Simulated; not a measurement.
# Ti2O4, PBE0: a self-consistent calculation at fixed positions

Program: an electronic-structure code (development build), plane waves with its own PAW datasets. The cell matches entry 1530151 of the Crystallography Open Database, at 1.000 times its volume per atom.

## Input

Lengths are in Å, energies in eV and positions fractional. Keys for the starting density, mixing and convergence are left out.

```yaml
crystal:
  lattice:
    - [-1.89, 1.89, 4.755]
    - [1.89, -1.89, 4.755]
    - [1.89, 1.89, -4.755]
  atoms:
    - { symbol: Ti, position: [0.0, 0.0, 0.0] }
    - { symbol: Ti, position: [0.75, 0.25, 0.5] }
    - { symbol: O, position: [0.1775, 0.1775, 0.0] }
    - { symbol: O, position: [0.9275, 0.4275, 0.5] }
    - { symbol: O, position: [0.5725, 0.0725, 0.5] }
    - { symbol: O, position: [0.8225, 0.8225, 0.0] }
kpoints:
  mp_grid: { grid: [3, 3, 4], shift: [0, 0, 0] }
magnetization:
  spin_polarized: false
scf:
  occupations: { method: gaussian, width: 0.1021 }
hamiltonian:
  pseudopotentials: { kind: paw }
  xc: pbe0
total_charge: -1
basis:
  ecutwfc: 420
```

## Result

The hybrid ran on the mesh above. Its free energy and density were then corrected to a 5×5×7 mesh, by adding the change that a PBE run showed between the two meshes.

- Free energy: -7260.9960 eV per cell, -1210.1660 eV per atom (its zero depends on the PAW datasets)
- Valence electrons: 49
- k-points at the start of the run: 14
- Spin: not polarised

Electrons near each atom are the smooth valence density's integral over a sphere (radii in Å: Ti 1.40, O 0.95). The spheres may overlap, only waves up to 11 Å⁻¹ are summed, and the values aren't ionic charges.

| Atom | Electrons |
|---|---|
| Ti 1 | 13.26 |
| Ti 2 | 13.26 |
| O 3 | 6.01 |
| O 4 | 6.01 |
| O 5 | 6.01 |
| O 6 | 6.01 |

Long-wave Fourier components of the smooth valence density, as its integral over the cell times exp(-iG·r), in electrons:

| h k l | d, Å | Re | Im |
|---|---|---|---|
| 1 0 -1 | 3.513 | 12.4 | -12.4 |
| 0 1 0 | 3.513 | 12.4 | -12.4 |
| 0 1 -1 | 3.513 | 12.4 | 12.4 |
| 1 0 0 | 3.513 | 12.4 | 12.4 |
| 2 1 -2 | 2.429 | -1.64 | -1.64 |
| 1 2 -2 | 2.429 | -1.64 | 1.64 |
| 1 2 -1 | 2.429 | -1.65 | -1.65 |
| 2 1 -1 | 2.429 | -1.65 | 1.65 |
| 2 2 -2 | 2.377 | 8.00 | 0.00 |
| 2 0 -1 | 2.330 | 2.43 | 0.00 |
| 0 2 -1 | 2.330 | 2.43 | 0.00 |
| 1 1 0 | 2.330 | 2.43 | 0.00 |
| 1 1 -2 | 2.330 | 2.43 | 0.00 |
| 1 -1 1 | 1.890 | 20.4 | 0.00 |

This state isn't known to be the ground state.
